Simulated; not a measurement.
# Re2LaAl3, HSE06: a self-consistent calculation at fixed positions

Program: an electronic-structure code (development build), plane waves with its own PAW datasets. The cell is a known structure type with other elements put in, then strained and with its atoms displaced. It was generated, and needn't be a real material.

## Input

Lengths are in Å, energies in eV and positions fractional. Keys for the starting density, mixing and convergence are left out.

```yaml
crystal:
  lattice:
    - [5.654327, 0.134882, 0.05902]
    - [-2.710352, 4.550636, -0.077076]
    - [0.045289, -0.042146, 4.370146]
  atoms:
    - { symbol: Re, position: [0.310815, 0.667727, 0.017657] }
    - { symbol: Re, position: [0.675703, 0.345548, 0.99748] }
    - { symbol: La, position: [0.972564, 0.991292, 0.046772] }
    - { symbol: Al, position: [0.482357, 0.976235, 0.492712] }
    - { symbol: Al, position: [0.487765, 0.530039, 0.46856] }
    - { symbol: Al, position: [0.021537, 0.517461, 0.533207] }
kpoints:
  mp_grid: { grid: [2, 3, 3], shift: [0, 0, 0] }
magnetization:
  spin_polarized: false
scf:
  occupations: { method: fermi_dirac }
hamiltonian:
  pseudopotentials: { kind: paw }
  xc: hse06
basis:
  ecutwfc: 420
```

## Result

The hybrid ran on the mesh above. Its free energy and density were then corrected to a 4×4×4 mesh, by adding the change that a PBE run showed between the two meshes.

- Free energy: -29606.1092 eV per cell, -4934.3515 eV per atom (its zero depends on the PAW datasets)
- Valence electrons: 50
- k-points at the start of the run: 10
- Spin: not polarised

Electrons near each atom are the smooth valence density's integral over a sphere (radii in Å: Re 1.40, La 1.40, Al 1.40). The spheres may overlap, only waves up to 11 Å⁻¹ are summed, and the values aren't ionic charges.

| Atom | Electrons |
|---|---|
| Re 1 | 13.71 |
| Re 2 | 13.51 |
| La 3 | 8.28 |
| Al 4 | 2.48 |
| Al 5 | 2.45 |
| Al 6 | 2.42 |

Long-wave Fourier components of the smooth valence density, as its integral over the cell times exp(-iG·r), in electrons:

| h k l | d, Å | Re | Im |
|---|---|---|---|
| 1 0 0 | 4.927 | -4.37 | 0.24 |
| 1 -1 0 | 4.715 | -7.64 | 0.29 |
| 0 1 0 | 4.613 | -6.94 | 1.63 |
| 0 0 1 | 4.369 | 24.5 | -3.05 |
| 1 0 1 | 3.281 | -3.04 | 0.09 |
| 1 0 -1 | 3.256 | -1.37 | 1.36 |
| 1 -1 1 | 3.251 | -3.58 | -1.61 |
| 0 1 -1 | 3.205 | -5.41 | 1.14 |
| 1 -1 -1 | 3.160 | -5.75 | 0.36 |
| 0 1 1 | 3.140 | -3.25 | -0.62 |
| 2 -1 0 | 2.824 | 18.0 | 2.85 |
| 1 1 0 | 2.759 | 17.7 | 0.69 |
| 1 -2 0 | 2.647 | 16.8 | 1.94 |
| 2 0 0 | 2.463 | -5.65 | 0.21 |

This state isn't known to be the ground state.
